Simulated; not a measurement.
# Si4La2, PBE: a self-consistent calculation at fixed positions

Program: an electronic-structure code (development build), plane waves with its own PAW datasets. The cell is strained, with displaced atoms. It was generated, and needn't be a real material.

## Input

Lengths are in Å, energies in eV and positions fractional. Keys for the starting density, mixing and convergence are left out.

```yaml
crystal:
  lattice:
    - [0.051424, 4.229327, 0.051133]
    - [4.163241, 0.051424, -0.10168]
    - [2.270624, 2.058259, -6.946692]
  atoms:
    - { symbol: Si, position: [0.450093, 0.415935, 0.154583] }
    - { symbol: Si, position: [0.169934, 0.685954, 0.660316] }
    - { symbol: Si, position: [0.374823, 0.82468, 0.333175] }
    - { symbol: Si, position: [0.578963, 0.604568, 0.850003] }
    - { symbol: La, position: [0.009937, 0.013996, 0.980097] }
    - { symbol: La, position: [0.771933, 0.236371, 0.51591] }
kpoints:
  mp_grid: { grid: [5, 5, 3], shift: [0.0, 0.5, 0.0] }
magnetization:
  spin_polarized: false
scf:
  occupations: { method: gaussian, width: 0.0291 }
  lower_state_search: "off"
hamiltonian:
  pseudopotentials: { kind: paw }
  xc: pbe
basis:
  ecutwfc: 420
```

## Result

- Free energy: -15046.5587 eV per cell, -2507.7598 eV per atom (its zero depends on the PAW datasets)
- Energy extrapolated to zero smearing: -15046.5577 eV per cell
- Valence electrons: 38
- k-points at the start of the run: 38
- Spin: not polarised

Electrons near each atom are the smooth valence density's integral over a sphere (radii in Å: Si 1.40, La 1.40). The spheres may overlap, only waves up to 11 Å⁻¹ are summed, and the values aren't ionic charges.

| Atom | Electrons |
|---|---|
| Si 1 | 3.70 |
| Si 2 | 3.62 |
| Si 3 | 3.56 |
| Si 4 | 3.76 |
| La 5 | 8.34 |
| La 6 | 8.33 |

Long-wave Fourier components of the smooth valence density, as its integral over the cell times exp(-iG·r), in electrons:

| h k l | d, Å | Re | Im |
|---|---|---|---|
| 0 0 1 | 6.914 | 0.37 | 1.90 |
| 1 0 0 | 4.071 | 2.78 | 2.81 |
| 0 1 1 | 4.037 | 2.34 | 3.25 |
| 1 0 1 | 4.015 | 1.66 | -1.44 |
| 0 1 0 | 3.930 | 3.30 | -2.66 |
| 0 0 2 | 3.457 | 7.31 | 0.21 |
| 0 1 2 | 3.165 | 3.11 | -3.67 |
| 1 0 -1 | 3.155 | 3.45 | -5.30 |
| 1 0 2 | 3.078 | 5.19 | 4.29 |
| 0 1 -1 | 3.016 | 3.04 | 2.80 |
| 1 1 1 | 3.003 | 0.06 | 0.46 |
| 1 -1 0 | 2.928 | 0.15 | 1.10 |
| 1 1 2 | 2.772 | 8.78 | -0.86 |
| 1 -1 -1 | 2.747 | 8.42 | -0.83 |

This state isn't known to be the ground state.
